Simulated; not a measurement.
# Mg5ZnRh2, r2SCAN: a self-consistent calculation at fixed positions

Program: an electronic-structure code (development build), plane waves with its own PAW datasets. The cell is a crystal's, with a point defect. It was generated, and needn't be a real material.

## Input

Lengths are in Å, energies in eV and positions fractional. Keys for the starting density, mixing and convergence are left out.

```yaml
crystal:
  lattice:
    - [4.560049, -0.110138, 0.068816]
    - [-2.375407, 3.923819, -0.02857]
    - [0.124485, 0.012193, 8.177432]
  atoms:
    - { symbol: Mg, position: [0.340457, 0.675981, 0.587486] }
    - { symbol: Mg, position: [0.66979, 0.333476, 0.0875] }
    - { symbol: Mg, position: [0.351989, 0.664398, 0.9178] }
    - { symbol: Mg, position: [0.672311, 0.343409, 0.410939] }
    - { symbol: Mg, position: [0.996397, 0.994014, 0.247343] }
    - { symbol: Zn, position: [0.006155, 0.000268, 0.749966] }
    - { symbol: Rh, position: [0.334621, 0.665719, 0.255291] }
    - { symbol: Rh, position: [0.658636, 0.330084, 0.753834] }
kpoints:
  mp_grid: { grid: [5, 5, 3], shift: [0.0, 0.0, 0.0] }
magnetization:
  spin_polarized: false
scf:
  occupations: { method: fermi_dirac }
  lower_state_search: "off"
hamiltonian:
  pseudopotentials: { kind: paw }
  xc: r2scan
basis:
  ecutwfc: 500
```

## Result

- Free energy: -25790.7038 eV per cell, -3223.8380 eV per atom (its zero depends on the PAW datasets)
- Energy extrapolated to zero smearing: -25790.6498 eV per cell
- Valence electrons: 96
- k-points at the start of the run: 38
- Spin: not polarised

Electrons near each atom are the smooth valence density's integral over a sphere (radii in Å: Mg 1.40, Zn 1.40, Rh 1.40). The spheres may overlap, only waves up to 11 Å⁻¹ are summed, and the values aren't ionic charges.

| Atom | Electrons |
|---|---|
| Mg 1 | 9.02 |
| Mg 2 | 9.09 |
| Mg 3 | 9.03 |
| Mg 4 | 9.08 |
| Mg 5 | 9.20 |
| Zn 6 | 11.31 |
| Rh 7 | 16.37 |
| Rh 8 | 16.31 |

Long-wave Fourier components of the smooth valence density, as its integral over the cell times exp(-iG·r), in electrons:

| h k l | d, Å | Re | Im |
|---|---|---|---|
| 0 0 1 | 8.175 | 0.21 | 1.59 |
| 0 0 2 | 4.087 | -29.4 | 1.07 |
| 1 -1 0 | 4.011 | -10.0 | -0.19 |
| 0 1 0 | 3.865 | -11.2 | 0.55 |
| 1 0 0 | 3.843 | -12.6 | 0.41 |
| 1 -1 1 | 3.636 | 8.68 | 2.33 |
| 1 -1 -1 | 3.566 | -7.11 | -2.24 |
| 1 0 1 | 3.515 | -7.14 | 1.30 |
| 0 1 1 | 3.500 | 7.83 | 1.41 |
| 0 1 -1 | 3.489 | -7.75 | -3.34 |
| 1 0 -1 | 3.441 | 6.14 | 0.20 |
| 1 -1 2 | 2.899 | -11.5 | 1.45 |
| 1 0 2 | 2.839 | -11.5 | -0.74 |
| 1 -1 -2 | 2.828 | -11.2 | 0.82 |

This state isn't known to be the ground state.
